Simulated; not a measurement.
# S4O15H8, a composed functional: a self-consistent calculation at fixed positions

Program: an electronic-structure code (development build), plane waves with its own PAW datasets. The cell is a crystal's, with a point defect. It was generated, and needn't be a real material.

## Input

Lengths are in Å, energies in eV and positions fractional. Keys for the starting density, mixing and convergence are left out.

```yaml
crystal:
  lattice:
    - [4.035257, 7.086036, -0.016101]
    - [4.090061, -2.393837, -0.026947]
    - [-0.930567, 2.366407, -7.861893]
  atoms:
    - { symbol: S, position: [0.034794, 0.70335, 0.747862] }
    - { symbol: S, position: [0.530643, 0.206762, 0.75156] }
    - { symbol: S, position: [0.463494, 0.789796, 0.241932] }
    - { symbol: S, position: [0.967398, 0.26877, 0.26946] }
    - { symbol: O, position: [0.376939, 0.096047, 0.814978] }
    - { symbol: O, position: [0.879381, 0.604656, 0.822282] }
    - { symbol: O, position: [0.035571, 0.960357, 0.67539] }
    - { symbol: O, position: [0.528398, 0.4356, 0.667537] }
    - { symbol: O, position: [0.123025, 0.372444, 0.172772] }
    - { symbol: O, position: [0.616183, 0.893412, 0.184438] }
    - { symbol: O, position: [0.46788, 0.556223, 0.323374] }
    - { symbol: O, position: [0.141815, 0.766015, 0.903899] }
    - { symbol: O, position: [0.629537, 0.267127, 0.882542] }
    - { symbol: O, position: [0.135726, 0.451665, 0.599368] }
    - { symbol: O, position: [0.635074, 0.959585, 0.605386] }
    - { symbol: O, position: [0.367141, 0.727575, 0.09713] }
    - { symbol: O, position: [0.871195, 0.252873, 0.101784] }
    - { symbol: O, position: [0.375223, 0.030039, 0.397113] }
    - { symbol: O, position: [0.861388, 0.555732, 0.381915] }
    - { symbol: H, position: [0.259607, 0.849294, 0.859776] }
    - { symbol: H, position: [0.745972, 0.365646, 0.860967] }
    - { symbol: H, position: [0.107733, 0.264329, 0.63592] }
    - { symbol: H, position: [0.607915, 0.790042, 0.650777] }
    - { symbol: H, position: [0.266181, 0.585088, 0.135169] }
    - { symbol: H, position: [0.769745, 0.13273, 0.141525] }
    - { symbol: H, position: [0.385316, 0.25396, 0.374356] }
    - { symbol: H, position: [0.893129, 0.698464, 0.36173] }
kpoints:
  mp_grid: { grid: [3, 4, 3], shift: [0.5, 0.0, 0.5] }
magnetization:
  spin_polarized: false
scf:
  occupations: { method: fermi_dirac, width: 0.0151 }
  lower_state_search: "off"
hamiltonian:
  pseudopotentials: { kind: paw }
  xc:
    exchange: { pbe: { weight: 1.0, kappa: 0.852, mu: 0.1505 } }
    correlation: pbe
basis:
  ecutwfc: 420
```

## Result

- Free energy: -12097.4802 eV per cell, -448.0548 eV per atom (its zero depends on the PAW datasets)
- Energy extrapolated to zero smearing: -12097.4802 eV per cell
- Valence electrons: 122
- k-points at the start of the run: 19
- Spin: not polarised

Electrons near each atom are the smooth valence density's integral over a sphere (radii in Å: S 1.32, O 0.95, H 0.66). The spheres may overlap, only waves up to 11 Å⁻¹ are summed, and the values aren't ionic charges.

| Atom | Electrons |
|---|---|
| S 1 | 9.21 |
| S 2 | 10.57 |
| S 3 | 10.44 |
| S 4 | 7.30 |
| O 5 | 6.02 |
| O 6 | 5.97 |
| O 7 | 5.88 |
| O 8 | 5.98 |
| O 9 | 5.86 |
| O 10 | 6.08 |
| O 11 | 5.98 |
| O 12 | 5.82 |
| O 13 | 6.10 |
| O 14 | 5.93 |
| O 15 | 6.00 |
| O 16 | 5.95 |
| O 17 | 5.81 |
| O 18 | 5.92 |
| O 19 | 6.17 |
| H 20 | 0.83 |
| H 21 | 0.82 |
| H 22 | 0.93 |
| H 23 | 1.04 |
| H 24 | 0.76 |
| H 25 | 0.88 |
| H 26 | 0.72 |
| H 27 | 1.74 |

Long-wave Fourier components of the smooth valence density, as its integral over the cell times exp(-iG·r), in electrons:

| h k l | d, Å | Re | Im |
|---|---|---|---|
| 1 0 0 | 7.993 | -6.55 | -2.00 |
| 0 0 1 | 7.870 | 1.67 | 5.09 |
| 1 0 1 | 6.261 | 2.39 | 3.83 |
| 1 0 -1 | 5.124 | 3.23 | -4.37 |
| 0 1 0 | 4.602 | -4.55 | 0.94 |
| 0 1 -1 | 4.464 | -1.43 | -5.02 |
| 1 1 0 | 4.051 | -6.65 | -1.23 |
| 1 -1 1 | 4.032 | 21.8 | 3.62 |
| 2 0 0 | 3.996 | 21.1 | -1.38 |
| 0 0 2 | 3.935 | -25.1 | -3.84 |
| 1 -1 0 | 3.928 | -18.1 | -1.61 |
| 2 0 1 | 3.887 | 10.5 | 4.73 |
| 1 0 2 | 3.845 | 3.25 | -4.79 |
| 1 1 -1 | 3.775 | 37.1 | -5.95 |

This state isn't known to be the ground state.
